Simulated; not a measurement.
# Si2, PBE: a self-consistent calculation at fixed positions

Program: an electronic-structure code (development build), plane waves with its own PAW datasets. The cell is a known structure type with other elements put in, then strained and with its atoms displaced. It was generated, and needn't be a real material.

## Input

Lengths are in Å, energies in eV and positions fractional. Keys for the starting density, mixing and convergence are left out.

```yaml
crystal:
  lattice:
    - [2.637495, 0.023913, 0.017862]
    - [-1.298038, 2.291391, 0.002652]
    - [0.028561, 0.021385, 4.265893]
  atoms:
    - { symbol: Si, position: [0.394607, 0.585595, 0.340429] }
    - { symbol: Si, position: [0.609377, 0.331535, 0.806755] }
kpoints:
  mp_grid: { grid: [8, 8, 4], shift: [0.5, 0.0, 0.0] }
magnetization:
  spin_polarized: false
scf:
  occupations: { method: gaussian, width: 0.2179 }
  lower_state_search: "off"
hamiltonian:
  pseudopotentials: { kind: paw }
  xc: pbe
basis:
  ecutwfc: 420
```

## Result

- Free energy: -1270.4679 eV per cell, -635.2339 eV per atom (its zero depends on the PAW datasets)
- Energy extrapolated to zero smearing: -1270.4618 eV per cell
- Valence electrons: 8
- k-points at the start of the run: 128
- Spin: not polarised

Electrons near each atom are the smooth valence density's integral over a sphere (radii in Å: Si 1.40). The spheres may overlap, only waves up to 11 Å⁻¹ are summed, and the values aren't ionic charges.

| Atom | Electrons |
|---|---|
| Si 1 | 3.76 |
| Si 2 | 3.76 |

Long-wave Fourier components of the smooth valence density, as its integral over the cell times exp(-iG·r), in electrons:

| h k l | d, Å | Re | Im |
|---|---|---|---|
| 0 0 1 | 4.265 | -0.42 | 0.21 |
| 1 0 0 | 2.306 | -0.52 | 0.01 |
| 0 1 0 | 2.303 | -0.46 | -0.12 |
| 1 -1 0 | 2.271 | 0.14 | -0.04 |
| 0 0 2 | 2.133 | -0.12 | 0.16 |
| 1 0 1 | 2.043 | -0.02 | 0.01 |
| 0 1 1 | 2.035 | 0.09 | -0.02 |
| 1 0 -1 | 2.015 | 0.06 | 0.03 |
| 1 -1 -1 | 1.999 | -0.03 | -0.01 |
| 1 0 2 | 1.579 | -0.24 | 0.32 |
| 0 1 2 | 1.573 | -0.21 | 0.16 |
| 1 -1 2 | 1.560 | 0.07 | -0.18 |
| 0 1 -2 | 1.557 | -0.14 | -0.34 |
| 1 0 -2 | 1.553 | -0.18 | -0.24 |

This state isn't known to be the ground state.
